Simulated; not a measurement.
# SrCaCl3, r2SCAN: a self-consistent calculation at fixed positions

Program: an electronic-structure code (development build), plane waves with its own PAW datasets. The cell is a known structure type with other elements put in, at an estimated volume. It was generated, and needn't be a real material.

## Input

Lengths are in Å, energies in eV and positions fractional. Keys for the starting density, mixing and convergence are left out.

```yaml
crystal:
  lattice:
    - [5.422487, 0.0, 0.0]
    - [0.0, 5.422487, 0.0]
    - [0.0, 0.0, 5.452569]
  atoms:
    - { symbol: Sr, position: [0.0, 0.0, 0.0] }
    - { symbol: Ca, position: [0.5, 0.5, 0.512] }
    - { symbol: Cl, position: [0.5, 0.5, 0.974] }
    - { symbol: Cl, position: [0.0, 0.5, 0.5] }
    - { symbol: Cl, position: [0.5, 0.0, 0.5] }
kpoints:
  mp_grid: { grid: [4, 4, 4], shift: [0.0, 0.0, 0.5] }
magnetization:
  spin_polarized: false
scf:
  occupations: { method: methfessel_paxton, width: 0.0117 }
  lower_state_search: "off"
hamiltonian:
  pseudopotentials: { kind: paw }
  xc: r2scan
basis:
  ecutwfc: 500
```

## Result

- Free energy: -8637.9089 eV per cell, -1727.5818 eV per atom (its zero depends on the PAW datasets)
- Energy extrapolated to zero smearing: -8637.9089 eV per cell
- Valence electrons: 41
- k-points at the start of the run: 12
- Spin: not polarised

Electrons near each atom are the smooth valence density's integral over a sphere (radii in Å: Sr 1.40, Ca 1.40, Cl 1.28). The spheres may overlap, only waves up to 11 Å⁻¹ are summed, and the values aren't ionic charges.

| Atom | Electrons |
|---|---|
| Sr 1 | 7.84 |
| Ca 2 | 8.45 |
| Cl 3 | 6.25 |
| Cl 4 | 6.24 |
| Cl 5 | 6.24 |

Long-wave Fourier components of the smooth valence density, as its integral over the cell times exp(-iG·r), in electrons:

| h k l | d, Å | Re | Im |
|---|---|---|---|
| 0 0 1 | 5.453 | -6.41 | 1.56 |
| 0 1 0 | 5.423 | -6.38 | 0.00 |
| 1 0 0 | 5.423 | -6.38 | 0.00 |
| 0 1 1 | 3.845 | 7.75 | -1.29 |
| 0 1 -1 | 3.845 | 7.75 | 1.29 |
| 1 0 1 | 3.845 | 7.75 | -1.29 |
| 1 0 -1 | 3.845 | 7.75 | 1.29 |
| 1 1 0 | 3.834 | 7.66 | 0.00 |
| 1 -1 0 | 3.834 | 7.66 | 0.00 |
| 1 1 1 | 3.136 | 10.2 | 1.08 |
| 1 1 -1 | 3.136 | 10.2 | -1.08 |
| 1 -1 1 | 3.136 | 10.2 | 1.08 |
| 1 -1 -1 | 3.136 | 10.2 | -1.08 |
| 0 0 2 | 2.726 | 18.2 | 0.23 |

This state isn't known to be the ground state.
